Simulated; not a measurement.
# MnC2O2, PBE: a self-consistent calculation at fixed positions

Program: an electronic-structure code (development build), plane waves with its own PAW datasets. The system is an isolated atom, molecule or cluster in a periodic box.

## Input

Lengths are in Å, energies in eV and positions fractional. Keys for the starting density, mixing and convergence are left out.

```yaml
crystal:
  lattice:
    - [14.585951, 0.0, 0.0]
    - [0.0, 14.585951, 0.0]
    - [0.0, 0.0, 14.585951]
  atoms:
    - { symbol: Mn, position: [0.5, 0.5, 0.5] }
    - { symbol: C, position: [0.5, 0.5, 0.639545154] }
    - { symbol: O, position: [0.5, 0.5, 0.718388146] }
    - { symbol: C, position: [0.5, 0.5, 0.360454846] }
    - { symbol: O, position: [0.5, 0.5, 0.281611854] }
kpoints:
  mp_grid: { grid: [1, 1, 1], shift: [0.0, 0.0, 0.0] }
magnetization:
  spin_polarized: false
scf:
  occupations: { method: cold, width: 0.1072 }
  lower_state_search: "off"
hamiltonian:
  pseudopotentials: { kind: paw }
  xc: pbe
total_charge: 1
basis:
  ecutwfc: 420
```

## Result

- Free energy: -5522.4298 eV per cell, -1104.4860 eV per atom (its zero depends on the PAW datasets)
- Energy extrapolated to zero smearing: -5522.4066 eV per cell
- Valence electrons: 34
- k-points at the start of the run: 1
- Spin: not polarised

Electrons near each atom are the smooth valence density's integral over a sphere (radii in Å: Mn 1.40, C 1.06, O 0.95). The spheres may overlap, only waves up to 11 Å⁻¹ are summed, and the values aren't ionic charges.

| Atom | Electrons |
|---|---|
| Mn 1 | 14.12 |
| C 2 | 4.76 |
| O 3 | 5.92 |
| C 4 | 4.76 |
| O 5 | 5.92 |

Long-wave Fourier components of the smooth valence density, as its integral over the cell times exp(-iG·r), in electrons:

| h k l | d, Å | Re | Im |
|---|---|---|---|
| 0 0 1 | 14.586 | -21.2 | 0.00 |
| 0 1 0 | 14.586 | -33.4 | 0.00 |
| 1 0 0 | 14.586 | -33.4 | 0.00 |
| 0 1 1 | 10.314 | 20.9 | 0.00 |
| 0 1 -1 | 10.314 | 20.9 | 0.00 |
| 1 0 1 | 10.314 | 20.9 | 0.00 |
| 1 0 -1 | 10.314 | 20.9 | 0.00 |
| 1 1 0 | 10.314 | 32.9 | 0.00 |
| 1 -1 0 | 10.314 | 32.9 | 0.00 |
| 1 1 1 | 8.421 | -20.5 | 0.00 |
| 1 1 -1 | 8.421 | -20.5 | 0.00 |
| 1 -1 1 | 8.421 | -20.5 | 0.00 |
| 1 -1 -1 | 8.421 | -20.5 | 0.00 |
| 0 0 2 | 7.293 | 1.79 | 0.00 |

A later search on this cell and these settings reached a state 6.0 meV per atom lower, so the state above isn't the ground state.
